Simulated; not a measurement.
# VRh, a composed functional: a self-consistent calculation at fixed positions

Program: an electronic-structure code (development build), plane waves with its own PAW datasets. The system is an isolated atom, molecule or cluster in a periodic box.

## Input

Lengths are in Å, energies in eV and positions fractional. Keys for the starting density, mixing and convergence are left out.

```yaml
crystal:
  lattice:
    - [15.312127, 0.0, 0.0]
    - [0.0, 15.312127, 0.0]
    - [0.0, 0.0, 15.312127]
  atoms:
    - { symbol: V, position: [0.5, 0.5, 0.336730714], spin: 3.0 }
    - { symbol: Rh, position: [0.5, 0.5, 0.663269286], spin: -3.0 }
kpoints:
  mp_grid: { grid: [1, 1, 1], shift: [0, 0, 0] }
magnetization:
  spin_polarized: true
scf:
  occupations: { method: cold, width: 0.1142 }
hamiltonian:
  pseudopotentials: { kind: paw }
  xc:
    exchange: pbe
    correlation: pbe
    exx: { coeff: 0.331, omega: 0.332 }
basis:
  ecutwfc: 420
```

## Result

- Free energy: -9308.7846 eV per cell, -4654.3923 eV per atom (its zero depends on the PAW datasets)
- Energy extrapolated to zero smearing: -9308.7846 eV per cell
- Valence electrons: 30
- k-points at the start of the run: 1
- Spin: collinear
- Total spin moment of the cell: about 2.0 μB

Electrons near each atom are the smooth valence density's integral over a sphere (radii in Å: V 1.40, Rh 1.40). The spheres may overlap, only waves up to 11 Å⁻¹ are summed, and the values aren't ionic charges. The spin moments are the program's own, from other spheres that don't overlap.

| Atom | Electrons | Spin moment, μB |
|---|---|---|
| V 1 | 11.72 | 4.62 |
| Rh 2 | 15.60 | -2.75 |

Long-wave Fourier components of the smooth valence density, as its integral over the cell times exp(-iG·r), in electrons:

| h k l | d, Å | Re | Im |
|---|---|---|---|
| 0 0 1 | 15.312 | -15.2 | 3.38 |
| 0 1 0 | 15.312 | -29.3 | 0.00 |
| 1 0 0 | 15.312 | -29.3 | 0.00 |
| 0 1 1 | 10.827 | 14.9 | -3.32 |
| 0 1 -1 | 10.827 | 14.9 | 3.32 |
| 1 0 1 | 10.827 | 14.9 | -3.32 |
| 1 0 -1 | 10.827 | 14.9 | 3.32 |
| 1 1 0 | 10.827 | 28.7 | 0.00 |
| 1 -1 0 | 10.827 | 28.7 | 0.00 |
| 1 1 1 | 8.841 | -14.6 | 3.26 |
| 1 1 -1 | 8.841 | -14.6 | -3.26 |
| 1 -1 1 | 8.841 | -14.6 | 3.26 |
| 1 -1 -1 | 8.841 | -14.6 | -3.26 |
| 0 0 2 | 7.656 | -12.7 | -3.27 |

This state isn't known to be the ground state.
